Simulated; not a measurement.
# Ru2C2O6, r2SCAN +U: a self-consistent calculation at fixed positions

Program: an electronic-structure code (development build), plane waves with its own PAW datasets. The cell is a known structure type with other elements put in, at an estimated volume. It was generated, and needn't be a real material.

## Input

Lengths are in Å, energies in eV and positions fractional. Keys for the starting density, mixing and convergence are left out.

```yaml
crystal:
  lattice:
    - [2.280115, 3.949274, 0.0]
    - [-2.280115, 3.949274, 0.0]
    - [-2.280115, 1.316421, 4.936403]
  atoms:
    - { symbol: Ru, position: [0.0, 0.0, 0.0], spin: 0.24 }
    - { symbol: Ru, position: [0.5, 0.0, 0.5], spin: 0.24 }
    - { symbol: C, position: [0.25, 0.5, 0.75] }
    - { symbol: C, position: [0.75, 0.5, 0.25] }
    - { symbol: O, position: [0.5275, 0.2225, 0.75] }
    - { symbol: O, position: [0.25, 0.7775, 0.75] }
    - { symbol: O, position: [0.9725, 0.5, 0.75] }
    - { symbol: O, position: [0.4725, 0.7775, 0.25] }
    - { symbol: O, position: [0.75, 0.2225, 0.25] }
    - { symbol: O, position: [0.0275, 0.5, 0.25] }
kpoints:
  mp_grid: { grid: [5, 5, 4], shift: [0.0, 0.5, 0.0] }
magnetization:
  spin_polarized: true
scf:
  occupations: { method: gaussian, width: 0.0663 }
hamiltonian:
  pseudopotentials: { kind: paw }
  xc: r2scan
  hubbard:
    projectors: all-electron-ortho-atomic
    sites: [{ species: Ru, l: d, u: 4.29, j: 0.86 }]
    double_counting: amf
basis:
  ecutwfc: 500
```

## Result

- Free energy: -15695.0033 eV per cell, -1569.5003 eV per atom (its zero depends on the PAW datasets)
- Energy extrapolated to zero smearing: -15695.0033 eV per cell
- Valence electrons: 76
- k-points at the start of the run: 51 (the crystal's symmetry wasn't imposed)
- Spin: collinear
- Total spin moment of the cell: about 0.0 μB

Electrons near each atom are the smooth valence density's integral over a sphere (radii in Å: Ru 1.40, C 1.06, O 0.95). The spheres may overlap, only waves up to 11 Å⁻¹ are summed, and the values aren't ionic charges. The spin moments are the program's own, from other spheres that don't overlap.

| Atom | Electrons | Spin moment, μB |
|---|---|---|
| Ru 1 | 15.38 | -0.02 |
| Ru 2 | 15.38 | 0.02 |
| C 3 | 6.22 | 0.00 |
| C 4 | 6.22 | 0.00 |
| O 5 | 6.11 | 0.00 |
| O 6 | 6.11 | 0.00 |
| O 7 | 6.11 | 0.00 |
| O 8 | 6.11 | 0.00 |
| O 9 | 6.11 | 0.00 |
| O 10 | 6.11 | 0.00 |

Long-wave Fourier components of the smooth valence density, as its integral over the cell times exp(-iG·r), in electrons:

| h k l | d, Å | Re | Im |
|---|---|---|---|
| 0 1 0 | 3.485 | 10.7 | 0.00 |
| 1 0 -1 | 3.485 | 10.7 | 0.00 |
| 1 1 1 | 3.485 | 10.7 | 0.00 |
| 1 1 -1 | 2.701 | 26.4 | 0.00 |
| 0 1 2 | 2.701 | 26.4 | 0.00 |
| 1 0 1 | 2.701 | 26.4 | 0.00 |
| 0 0 2 | 2.468 | -10.4 | 0.00 |
| 1 -1 -1 | 2.280 | 7.83 | 0.00 |
| 1 2 1 | 2.280 | 7.83 | 0.00 |
| 2 1 0 | 2.280 | 7.83 | 0.00 |
| 1 2 0 | 2.070 | 14.6 | 0.00 |
| 2 1 -1 | 2.070 | -14.6 | 0.00 |
| 1 -1 0 | 2.070 | -14.6 | 0.00 |
| 1 -1 -2 | 2.070 | 14.6 | 0.00 |

This state isn't known to be the ground state.
